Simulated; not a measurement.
# Ta6P8, r2SCAN: a self-consistent calculation at fixed positions

Program: an electronic-structure code (development build), plane waves with its own PAW datasets. The cell is a known structure type with other elements put in, at an estimated volume. It was generated, and needn't be a real material.

## Input

Lengths are in Å, energies in eV and positions fractional. Keys for the starting density, mixing and convergence are left out.

```yaml
crystal:
  lattice:
    - [-6.412179, 0.0, 2.618232]
    - [0.0, 0.0, 5.236463]
    - [0.0, 7.789676, 2.618232]
  atoms:
    - { symbol: Ta, position: [0.0, 0.25, 0.0] }
    - { symbol: Ta, position: [0.5, 0.5, 0.5] }
    - { symbol: P, position: [0.8376, 0.8348, 0.001] }
    - { symbol: P, position: [0.1624, 0.6734, 0.999] }
    - { symbol: P, position: [0.6624, 0.9224, 0.501] }
    - { symbol: P, position: [0.3376, 0.0858, 0.499] }
    - { symbol: Ta, position: [0.5054, 0.1616, 0.164] }
    - { symbol: Ta, position: [0.4946, 0.831, 0.836] }
    - { symbol: Ta, position: [0.9946, 0.917, 0.664] }
    - { symbol: Ta, position: [0.0054, 0.5756, 0.336] }
    - { symbol: P, position: [0.316, 0.4301, 0.8462] }
    - { symbol: P, position: [0.684, 0.5923, 0.1538] }
    - { symbol: P, position: [0.184, 0.9961, 0.3462] }
    - { symbol: P, position: [0.816, 0.5263, 0.6538] }
kpoints:
  mp_grid: { grid: [3, 4, 3], shift: [0.0, 0.0, 0.0] }
magnetization:
  spin_polarized: false
scf:
  occupations: { method: cold, width: 0.081 }
  lower_state_search: "off"
hamiltonian:
  pseudopotentials: { kind: paw }
  xc: r2scan
basis:
  ecutwfc: 500
```

## Result

- Free energy: -65731.6669 eV per cell, -4695.1191 eV per atom (its zero depends on the PAW datasets)
- Energy extrapolated to zero smearing: -65731.6687 eV per cell
- Valence electrons: 118
- k-points at the start of the run: 19
- Spin: not polarised

Electrons near each atom are the smooth valence density's integral over a sphere (radii in Å: Ta 1.40, P 1.39). The spheres may overlap, only waves up to 11 Å⁻¹ are summed, and the values aren't ionic charges.

| Atom | Electrons |
|---|---|
| Ta 1 | 10.91 |
| Ta 2 | 10.91 |
| P 3 | 5.34 |
| P 4 | 5.34 |
| P 5 | 5.34 |
| P 6 | 5.34 |
| Ta 7 | 10.90 |
| Ta 8 | 10.90 |
| Ta 9 | 10.90 |
| Ta 10 | 10.90 |
| P 11 | 4.96 |
| P 12 | 4.96 |
| P 13 | 4.96 |
| P 14 | 4.96 |

Long-wave Fourier components of the smooth valence density, as its integral over the cell times exp(-iG·r), in electrons:

| h k l | d, Å | Re | Im |
|---|---|---|---|
| 1 0 1 | 4.951 | 3.39 | 0.00 |
| 1 0 -1 | 4.951 | 3.39 | 0.00 |
| 0 1 1 | 4.629 | -6.22 | 0.10 |
| 1 1 1 | 4.629 | 0.10 | 6.22 |
| 0 1 0 | 4.629 | 0.10 | 6.22 |
| 1 1 0 | 4.629 | -6.22 | 0.10 |
| 0 0 2 | 3.895 | 7.89 | 0.00 |
| 0 1 -1 | 3.544 | 15.5 | -14.5 |
| 1 1 -1 | 3.544 | -14.5 | -15.5 |
| 1 1 2 | 3.544 | 15.5 | -14.5 |
| 0 1 2 | 3.544 | -14.5 | -15.5 |
| 1 0 2 | 3.329 | 8.23 | 0.00 |
| 1 0 -2 | 3.329 | -8.23 | 0.00 |
| 1 -1 0 | 3.239 | 2.67 | -2.82 |

This state isn't known to be the ground state.
